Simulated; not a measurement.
# Si4Nb4Ir3, PBE: a self-consistent calculation at fixed positions

Program: an electronic-structure code (development build), plane waves with its own PAW datasets. The cell is a crystal's, with a point defect. It was generated, and needn't be a real material.

## Input

Lengths are in Å, energies in eV and positions fractional. Keys for the starting density, mixing and convergence are left out.

```yaml
crystal:
  lattice:
    - [6.359576, 0.056526, 0.052733]
    - [0.03345, 3.837568, -0.018676]
    - [0.05984, -0.035814, 7.258495]
  atoms:
    - { symbol: Si, position: [0.729817, 0.246723, 0.383375] }
    - { symbol: Si, position: [0.775448, 0.767353, 0.877329] }
    - { symbol: Si, position: [0.173497, 0.257121, 0.130206] }
    - { symbol: Si, position: [0.273459, 0.746082, 0.630914] }
    - { symbol: Nb, position: [0.989639, 0.275591, 0.674277] }
    - { symbol: Nb, position: [0.507836, 0.777064, 0.175768] }
    - { symbol: Nb, position: [0.471611, 0.320225, 0.82944] }
    - { symbol: Nb, position: [0.024963, 0.71176, 0.338473] }
    - { symbol: Ir, position: [0.364194, 0.276407, 0.44512] }
    - { symbol: Ir, position: [0.149952, 0.751353, 0.937416] }
    - { symbol: Ir, position: [0.634921, 0.758553, 0.590357] }
kpoints:
  mp_grid: { grid: [3, 5, 3], shift: [0.5, 0.0, 0.5] }
magnetization:
  spin_polarized: false
scf:
  occupations: { method: fermi_dirac }
  lower_state_search: "off"
hamiltonian:
  pseudopotentials: { kind: paw }
  xc: pbe
basis:
  ecutwfc: 420
```

## Result

- Free energy: -56564.2607 eV per cell, -5142.2055 eV per atom (its zero depends on the PAW datasets)
- Energy extrapolated to zero smearing: -56564.1464 eV per cell
- Valence electrons: 119
- k-points at the start of the run: 23
- Spin: not polarised

Electrons near each atom are the smooth valence density's integral over a sphere (radii in Å: Si 1.40, Nb 1.40, Ir 1.40). The spheres may overlap, only waves up to 11 Å⁻¹ are summed, and the values aren't ionic charges.

| Atom | Electrons |
|---|---|
| Si 1 | 3.87 |
| Si 2 | 3.85 |
| Si 3 | 3.90 |
| Si 4 | 4.52 |
| Nb 5 | 11.36 |
| Nb 6 | 11.21 |
| Nb 7 | 11.42 |
| Nb 8 | 11.41 |
| Ir 9 | 16.38 |
| Ir 10 | 16.40 |
| Ir 11 | 16.45 |

Long-wave Fourier components of the smooth valence density, as its integral over the cell times exp(-iG·r), in electrons:

| h k l | d, Å | Re | Im |
|---|---|---|---|
| 0 0 1 | 7.258 | -13.9 | 9.35 |
| 1 0 0 | 6.358 | -9.80 | -14.3 |
| 1 0 1 | 4.822 | 1.77 | -7.76 |
| 1 0 -1 | 4.743 | 10.8 | -10.4 |
| 0 1 0 | 3.837 | -6.86 | 12.8 |
| 0 0 2 | 3.629 | 4.68 | 6.03 |
| 0 1 -1 | 3.406 | -5.77 | 13.5 |
| 0 1 1 | 3.378 | 9.62 | 8.41 |
| 1 1 0 | 3.311 | -7.40 | 7.75 |
| 1 -1 0 | 3.260 | 6.80 | -2.04 |
| 2 0 0 | 3.179 | 17.5 | -10.1 |
| 1 0 2 | 3.174 | 13.0 | -1.41 |
| 1 0 -2 | 3.129 | -19.0 | -13.8 |
| 1 1 1 | 3.013 | 21.4 | 6.68 |

This state isn't known to be the ground state.
